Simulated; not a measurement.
# TmO6Ca2Re, a composed functional: a self-consistent calculation at fixed positions

Program: an electronic-structure code (development build), plane waves with its own PAW datasets. The cell is a known structure type with other elements put in, then strained and with its atoms displaced. It was generated, and needn't be a real material.

## Input

Lengths are in Å, energies in eV and positions fractional. Keys for the starting density, mixing and convergence are left out.

```yaml
crystal:
  lattice:
    - [0.041268, 4.025533, 3.925312]
    - [4.037949, -0.023344, 3.989924]
    - [4.073046, 4.125241, -0.058441]
  atoms:
    - { symbol: Tm, position: [0.509803, 0.49851, 0.499522] }
    - { symbol: O, position: [0.764221, 0.226827, 0.25479] }
    - { symbol: O, position: [0.239211, 0.755542, 0.256828] }
    - { symbol: O, position: [0.244651, 0.757413, 0.744905] }
    - { symbol: O, position: [0.739059, 0.249503, 0.76752] }
    - { symbol: O, position: [0.254106, 0.247032, 0.754763] }
    - { symbol: O, position: [0.75179, 0.744953, 0.250541] }
    - { symbol: Ca, position: [0.251667, 0.24322, 0.246796] }
    - { symbol: Ca, position: [0.758882, 0.748121, 0.742315] }
    - { symbol: Re, position: [0.98596, 0.014288, 0.999879] }
kpoints:
  mp_grid: { grid: [4, 4, 4], shift: [0.5, 0.5, 0.5] }
magnetization:
  spin_polarized: false
scf:
  occupations: { method: fermi_dirac }
  lower_state_search: "off"
hamiltonian:
  pseudopotentials: { kind: paw }
  xc:
    exchange: { pbe: { weight: 1.0, kappa: 0.843, mu: 0.1743 } }
    correlation: pbe
basis:
  ecutwfc: 420
```

## Result

- Free energy: -30655.2133 eV per cell, -3065.5213 eV per atom (its zero depends on the PAW datasets)
- Energy extrapolated to zero smearing: -30655.0520 eV per cell
- Valence electrons: 94
- k-points at the start of the run: 32
- Spin: not polarised

Electrons near each atom are the smooth valence density's integral over a sphere (radii in Å: Tm 1.40, O 0.95, Ca 1.40, Re 1.40). The spheres may overlap, only waves up to 11 Å⁻¹ are summed, and the values aren't ionic charges.

| Atom | Electrons |
|---|---|
| Tm 1 | 21.98 |
| O 2 | 5.76 |
| O 3 | 5.67 |
| O 4 | 5.70 |
| O 5 | 5.73 |
| O 6 | 5.72 |
| O 7 | 5.75 |
| Ca 8 | 8.27 |
| Ca 9 | 8.26 |
| Re 10 | 14.19 |

Long-wave Fourier components of the smooth valence density, as its integral over the cell times exp(-iG·r), in electrons:

| h k l | d, Å | Re | Im |
|---|---|---|---|
| 0 0 1 | 4.733 | -8.01 | -0.09 |
| 0 1 0 | 4.680 | -6.59 | -1.05 |
| 1 1 1 | 4.643 | -8.40 | 0.92 |
| 1 0 0 | 4.581 | -7.05 | 2.03 |
| 1 0 1 | 4.085 | 25.2 | -0.73 |
| 0 1 1 | 4.034 | 25.2 | -2.94 |
| 1 1 0 | 3.986 | 25.1 | -0.18 |
| 1 1 2 | 2.898 | 25.2 | 0.43 |
| 0 1 -1 | 2.897 | 25.1 | -1.17 |
| 1 -1 0 | 2.844 | 24.7 | -0.85 |
| 1 2 1 | 2.838 | 24.7 | -1.80 |
| 1 0 -1 | 2.833 | 24.5 | 0.46 |
| 2 1 1 | 2.810 | 24.4 | -1.26 |
| 1 0 2 | 2.489 | -8.63 | 1.42 |

This state isn't known to be the ground state.
